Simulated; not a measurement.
# Li4Ir4B4, a composed functional: a self-consistent calculation at fixed positions

Program: an electronic-structure code (development build), plane waves with its own PAW datasets. The cell is strained, with displaced atoms. It was generated, and needn't be a real material.

## Input

Lengths are in Å, energies in eV and positions fractional. Keys for the starting density, mixing and convergence are left out.

```yaml
crystal:
  lattice:
    - [0.002762, 4.414235, 2.944134]
    - [0.006469, -4.423343, 2.957765]
    - [5.041214, 0.002434, -2.943052]
  atoms:
    - { symbol: Li, position: [0.48064, 0.475726, 0.985163] }
    - { symbol: Li, position: [0.003679, 0.506794, 0.49742] }
    - { symbol: Li, position: [0.996933, 0.482585, 0.004312] }
    - { symbol: Li, position: [0.996907, 0.001072, 0.509257] }
    - { symbol: Ir, position: [0.502764, 0.264441, 0.5221] }
    - { symbol: Ir, position: [0.236555, 0.988563, 0.983487] }
    - { symbol: Ir, position: [0.50357, 0.7456, 0.50128] }
    - { symbol: Ir, position: [0.769087, 0.008746, 0.013117] }
    - { symbol: B, position: [0.196911, 0.305263, 0.23823] }
    - { symbol: B, position: [0.54896, 0.947757, 0.243246] }
    - { symbol: B, position: [0.798627, 0.691274, 0.754634] }
    - { symbol: B, position: [0.445796, 0.05102, 0.751168] }
kpoints:
  mp_grid: { grid: [4, 4, 4], shift: [0.0, 0.0, 0.0] }
magnetization:
  spin_polarized: false
scf:
  occupations: { method: tetrahedron }
  lower_state_search: "off"
hamiltonian:
  pseudopotentials: { kind: paw }
  xc: { exchange: r2scan, correlation: pbesol }
basis:
  ecutwfc: 500
```

## Result

- Free energy: -49303.7533 eV per cell, -4108.6461 eV per atom (its zero depends on the PAW datasets)
- Valence electrons: 92
- k-points at the start of the run: 36
- Spin: not polarised

Electrons near each atom are the smooth valence density's integral over a sphere (radii in Å: Li 1.40, Ir 1.40, B 1.15). The spheres may overlap, only waves up to 11 Å⁻¹ are summed, and the values aren't ionic charges.

| Atom | Electrons |
|---|---|
| Li 1 | 3.26 |
| Li 2 | 3.19 |
| Li 3 | 3.32 |
| Li 4 | 3.27 |
| Ir 5 | 16.77 |
| Ir 6 | 16.84 |
| Ir 7 | 16.79 |
| Ir 8 | 16.88 |
| B 9 | 3.69 |
| B 10 | 3.44 |
| B 11 | 3.86 |
| B 12 | 3.67 |

Long-wave Fourier components of the smooth valence density, as its integral over the cell times exp(-iG·r), in electrons:

| h k l | d, Å | Re | Im |
|---|---|---|---|
| 0 0 1 | 5.046 | 0.34 | 2.62 |
| 0 1 0 | 4.424 | 22.7 | -0.27 |
| 1 -1 0 | 4.419 | 2.59 | 0.10 |
| 0 1 -1 | 4.413 | 24.2 | -0.81 |
| 1 0 0 | 4.412 | -21.7 | 0.19 |
| 1 0 -1 | 4.405 | 24.5 | 1.35 |
| 1 -1 -1 | 3.326 | -8.31 | -0.44 |
| 1 -1 1 | 3.323 | 7.43 | 0.53 |
| 1 1 -1 | 2.951 | 1.27 | -0.25 |
| 0 1 1 | 2.780 | 15.4 | -0.51 |
| 1 0 1 | 2.776 | 16.7 | -2.16 |
| 0 1 -2 | 2.772 | 14.7 | 0.05 |
| 1 0 -2 | 2.771 | -14.2 | -1.88 |
| 1 -2 0 | 2.554 | 16.7 | 0.84 |

This state isn't known to be the ground state.
